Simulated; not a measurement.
# Mg4Se3, BLYP: a self-consistent calculation at fixed positions

Program: an electronic-structure code (development build), plane waves with its own PAW datasets. The cell is a crystal's, with a point defect. It was generated, and needn't be a real material.

## Input

Lengths are in Å, energies in eV and positions fractional. Keys for the starting density, mixing and convergence are left out.

```yaml
crystal:
  lattice:
    - [-2.748465, 2.750027, 5.497591]
    - [2.750201, -2.750091, 5.498491]
    - [2.749444, 2.75017, 0.000418]
  atoms:
    - { symbol: Mg, position: [0.985362, 0.014313, 0.975389] }
    - { symbol: Mg, position: [0.014492, 0.48635, 0.479135] }
    - { symbol: Mg, position: [0.498755, 0.997455, 0.53672] }
    - { symbol: Mg, position: [0.483552, 0.480988, 0.969629] }
    - { symbol: Se, position: [0.217913, 0.273543, 0.877451] }
    - { symbol: Se, position: [0.219001, 0.777896, 0.55519] }
    - { symbol: Se, position: [0.777812, 0.742446, 0.058495] }
kpoints:
  mp_grid: { grid: [3, 3, 5], shift: [0.5, 0.5, 0.0] }
magnetization:
  spin_polarized: false
scf:
  occupations: { method: cold, width: 0.0587 }
  lower_state_search: "off"
hamiltonian:
  pseudopotentials: { kind: paw }
  xc: blyp
basis:
  ecutwfc: 420
```

## Result

- Free energy: -24153.2488 eV per cell, -3450.4641 eV per atom (its zero depends on the PAW datasets)
- Energy extrapolated to zero smearing: -24153.2488 eV per cell
- Valence electrons: 88
- k-points at the start of the run: 23
- Spin: not polarised

Electrons near each atom are the smooth valence density's integral over a sphere (radii in Å: Mg 1.40, Se 1.40). The spheres may overlap, only waves up to 11 Å⁻¹ are summed, and the values aren't ionic charges.

| Atom | Electrons |
|---|---|
| Mg 1 | 8.91 |
| Mg 2 | 9.12 |
| Mg 3 | 8.79 |
| Mg 4 | 8.76 |
| Se 5 | 15.31 |
| Se 6 | 15.19 |
| Se 7 | 15.14 |

Long-wave Fourier components of the smooth valence density, as its integral over the cell times exp(-iG·r), in electrons:

| h k l | d, Å | Re | Im |
|---|---|---|---|
| 0 1 0 | 6.350 | -0.25 | 12.0 |
| 1 0 0 | 6.349 | 8.26 | -15.1 |
| 1 1 0 | 5.498 | -14.1 | 3.12 |
| 0 0 1 | 3.889 | 9.03 | 12.1 |
| 1 -1 0 | 3.889 | 12.3 | -0.38 |
| 1 0 1 | 3.317 | 17.5 | 12.7 |
| 0 1 -1 | 3.317 | -12.0 | -11.3 |
| 0 1 1 | 3.316 | 5.08 | -7.15 |
| 1 2 0 | 3.316 | 2.47 | 8.59 |
| 1 0 -1 | 3.316 | -14.7 | 15.2 |
| 2 1 0 | 3.315 | -3.65 | -11.8 |
| 1 1 1 | 3.175 | -0.51 | 4.17 |
| 0 2 0 | 3.175 | -4.62 | 8.16 |
| 1 1 -1 | 3.175 | -1.73 | 0.67 |

This state isn't known to be the ground state.
